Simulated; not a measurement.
# Li, a composed functional: a self-consistent calculation at fixed positions

Program: an electronic-structure code (development build), plane waves with its own PAW datasets. The system is an isolated atom, molecule or cluster in a periodic box.

## Input

Lengths are in Å, energies in eV and positions fractional. Keys for the starting density, mixing and convergence are left out.

```yaml
crystal:
  lattice:
    - [8.890339, 0.0, 0.0]
    - [0.0, 11.531216, 0.0]
    - [0.0, 0.0, 10.371052]
  atoms:
    - { symbol: Li, position: [0.52281, 0.746243, 0.584396] }
kpoints:
  mp_grid: { grid: [1, 1, 1], shift: [0.0, 0.0, 0.0] }
magnetization:
  spin_polarized: false
scf:
  occupations: { method: fermi_dirac }
  lower_state_search: "off"
hamiltonian:
  pseudopotentials: { kind: paw }
  xc: { exchange: { pbe: 0.16, slater: 0.84 }, correlation: pbe }
basis:
  ecutwfc: 420
```

## Result

- Free energy: -197.9147 eV per cell, -197.9147 eV per atom (its zero depends on the PAW datasets)
- Energy extrapolated to zero smearing: -197.8454 eV per cell
- Valence electrons: 3
- k-points at the start of the run: 1
- Spin: not polarised

Electrons near each atom are the smooth valence density's integral over a sphere (radii in Å: Li 1.40). The spheres may overlap, only waves up to 11 Å⁻¹ are summed, and the values aren't ionic charges.

| Atom | Electrons |
|---|---|
| Li 1 | 2.18 |

Long-wave Fourier components of the smooth valence density, as its integral over the cell times exp(-iG·r), in electrons:

| h k l | d, Å | Re | Im |
|---|---|---|---|
| 0 1 0 | 11.531 | -0.06 | 2.75 |
| 0 0 1 | 10.371 | -2.32 | 1.36 |
| 1 0 0 | 8.890 | -2.56 | 0.37 |
| 0 1 1 | 7.711 | -1.22 | -2.20 |
| 0 1 -1 | 7.711 | 1.32 | -2.14 |
| 1 1 0 | 7.041 | -0.29 | -2.41 |
| 1 -1 0 | 7.041 | 0.40 | 2.40 |
| 1 0 1 | 6.750 | 1.87 | -1.50 |
| 1 0 -1 | 6.750 | 2.22 | 0.90 |
| 1 1 1 | 5.825 | 1.38 | 1.82 |
| 1 1 -1 | 5.825 | -0.91 | 2.09 |
| 1 -1 1 | 5.825 | -1.46 | -1.75 |
| 1 -1 -1 | 5.825 | 0.81 | -2.13 |
| 0 2 0 | 5.766 | -2.29 | -0.11 |

This state isn't known to be the ground state.
